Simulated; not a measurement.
# NbClF6, a composed functional: a self-consistent calculation at fixed positions

Program: an electronic-structure code (development build), plane waves with its own PAW datasets. The cell is a known structure type with other elements put in, at an estimated volume. It was generated, and needn't be a real material.

## Input

Lengths are in Å, energies in eV and positions fractional. Keys for the starting density, mixing and convergence are left out.

```yaml
crystal:
  lattice:
    - [0.0, 5.83542011, 0.0]
    - [5.83542011, 0.0, 0.0]
    - [2.91770955, 2.91770955, -4.45171648]
  atoms:
    - { symbol: Nb, position: [0.0, 0.0, 0.0] }
    - { symbol: Cl, position: [0.5, 0.5, 0.0] }
    - { symbol: F, position: [0.244, 0.244, 0.0] }
    - { symbol: F, position: [0.244, 0.756, 0.0] }
    - { symbol: F, position: [0.756, 0.756, 0.0] }
    - { symbol: F, position: [0.756, 0.244, 0.0] }
    - { symbol: F, position: [0.216, 0.216, 0.568] }
    - { symbol: F, position: [0.784, 0.784, 0.432] }
kpoints:
  mp_grid: { grid: [4, 4, 4], shift: [0.0, 0.0, 0.5] }
magnetization:
  spin_polarized: false
scf:
  occupations: { method: fermi_dirac }
  lower_state_search: "off"
hamiltonian:
  pseudopotentials: { kind: paw }
  xc: { exchange: pbe, correlation: vwn5 }
basis:
  ecutwfc: 420
```

## Result

- Free energy: -10602.5100 eV per cell, -1325.3138 eV per atom (its zero depends on the PAW datasets)
- Energy extrapolated to zero smearing: -10602.4332 eV per cell
- Valence electrons: 62
- k-points at the start of the run: 11
- Spin: not polarised

Electrons near each atom are the smooth valence density's integral over a sphere (radii in Å: Nb 1.40, Cl 1.28, F 0.96). The spheres may overlap, only waves up to 11 Å⁻¹ are summed, and the values aren't ionic charges.

| Atom | Electrons |
|---|---|
| Nb 1 | 11.63 |
| Cl 2 | 5.94 |
| F 3 | 6.68 |
| F 4 | 6.68 |
| F 5 | 6.68 |
| F 6 | 6.68 |
| F 7 | 6.71 |
| F 8 | 6.71 |

Long-wave Fourier components of the smooth valence density, as its integral over the cell times exp(-iG·r), in electrons:

| h k l | d, Å | Re | Im |
|---|---|---|---|
| 0 1 0 | 4.881 | 7.86 | 0.00 |
| 1 0 1 | 4.881 | 7.86 | 0.00 |
| 0 1 1 | 4.881 | 7.86 | 0.00 |
| 1 0 0 | 4.881 | 7.86 | 0.00 |
| 0 0 1 | 4.452 | 27.3 | 0.00 |
| 1 -1 0 | 4.126 | 25.5 | 0.00 |
| 1 1 1 | 4.126 | 25.5 | 0.00 |
| 1 -1 1 | 3.026 | -0.05 | 0.00 |
| 1 1 0 | 3.026 | -0.05 | 0.00 |
| 1 1 2 | 3.026 | -0.05 | 0.00 |
| 1 -1 -1 | 3.026 | -0.05 | 0.00 |
| 0 2 1 | 2.918 | -1.00 | 0.00 |
| 2 0 1 | 2.918 | -1.00 | 0.00 |
| 0 1 -1 | 2.645 | -2.24 | 0.00 |

This state isn't known to be the ground state.
